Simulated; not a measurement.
# Cu2O4Ca4Br4, PBE: a self-consistent calculation at fixed positions

Program: an electronic-structure code (development build), plane waves with its own PAW datasets. The cell is a slab in vacuum. It was generated, and needn't be a real material.

## Input

Lengths are in Å, energies in eV and positions fractional. Keys for the starting density, mixing and convergence are left out.

```yaml
crystal:
  lattice:
    - [9.014723, 0.0, 0.0]
    - [0.679556, -3.820795, 0.0]
    - [0.0, 0.0, 15.631714]
  atoms:
    - { symbol: Cu, position: [0.034159, 0.973689, 0.163943] }
    - { symbol: Cu, position: [0.140764, 0.052798, 0.420691] }
    - { symbol: O, position: [0.027194, 0.004087, 0.048109] }
    - { symbol: O, position: [0.100223, 0.013181, 0.299985] }
    - { symbol: O, position: [0.03339, 0.503812, 0.163121] }
    - { symbol: O, position: [0.13106, 0.561934, 0.426277] }
    - { symbol: Ca, position: [0.174322, 0.366654, 0.031339] }
    - { symbol: Ca, position: [0.278431, 0.414039, 0.280912] }
    - { symbol: Ca, position: [0.841473, 0.642229, 0.072978] }
    - { symbol: Ca, position: [0.927348, 0.598808, 0.322186] }
    - { symbol: Br, position: [0.708076, 0.186815, 0.208275] }
    - { symbol: Br, position: [0.780894, 0.208348, 0.459313] }
    - { symbol: Br, position: [0.383904, 0.873806, 0.127459] }
    - { symbol: Br, position: [0.473002, 0.822576, 0.373736] }
kpoints:
  mp_grid: { grid: [2, 5, 1], shift: [0.5, 0.0, 0.0] }
magnetization:
  spin_polarized: false
scf:
  occupations: { method: fermi_dirac }
  lower_state_search: "off"
hamiltonian:
  pseudopotentials: { kind: paw }
  xc: pbe
basis:
  ecutwfc: 420
```

## Result

- Free energy: -33931.2319 eV per cell, -2423.6594 eV per atom (its zero depends on the PAW datasets)
- Energy extrapolated to zero smearing: -33931.1251 eV per cell
- Valence electrons: 130
- k-points at the start of the run: 5
- Spin: not polarised

Electrons near each atom are the smooth valence density's integral over a sphere (radii in Å: Cu 1.40, O 0.95, Ca 1.40, Br 1.40). The spheres may overlap, only waves up to 11 Å⁻¹ are summed, and the values aren't ionic charges.

| Atom | Electrons |
|---|---|
| Cu 1 | 19.35 |
| Cu 2 | 18.72 |
| O 3 | 5.69 |
| O 4 | 5.61 |
| O 5 | 5.70 |
| O 6 | 5.57 |
| Ca 7 | 8.60 |
| Ca 8 | 8.40 |
| Ca 9 | 8.53 |
| Ca 10 | 8.42 |
| Br 11 | 6.05 |
| Br 12 | 5.98 |
| Br 13 | 6.09 |
| Br 14 | 6.03 |

Long-wave Fourier components of the smooth valence density, as its integral over the cell times exp(-iG·r), in electrons:

| h k l | d, Å | Re | Im |
|---|---|---|---|
| 0 0 1 | 15.632 | 1.57 | -82.8 |
| 1 0 0 | 8.875 | 53.9 | -26.2 |
| 0 0 2 | 7.816 | 1.88 | -1.69 |
| 1 0 1 | 7.718 | -9.06 | -27.0 |
| 1 0 -1 | 7.718 | 23.4 | 38.9 |
| 1 0 2 | 5.866 | 15.9 | -10.8 |
| 1 0 -2 | 5.866 | -7.68 | 5.32 |
| 0 0 3 | 5.211 | -4.86 | -36.2 |
| 1 0 3 | 4.493 | -18.3 | -25.2 |
| 1 0 -3 | 4.493 | 3.48 | 11.2 |
| 2 0 0 | 4.438 | 10.4 | -22.7 |
| 2 0 1 | 4.269 | -0.24 | -1.16 |
| 2 0 -1 | 4.269 | 22.3 | 23.0 |
| 0 0 4 | 3.908 | -14.6 | 11.5 |

This state isn't known to be the ground state.
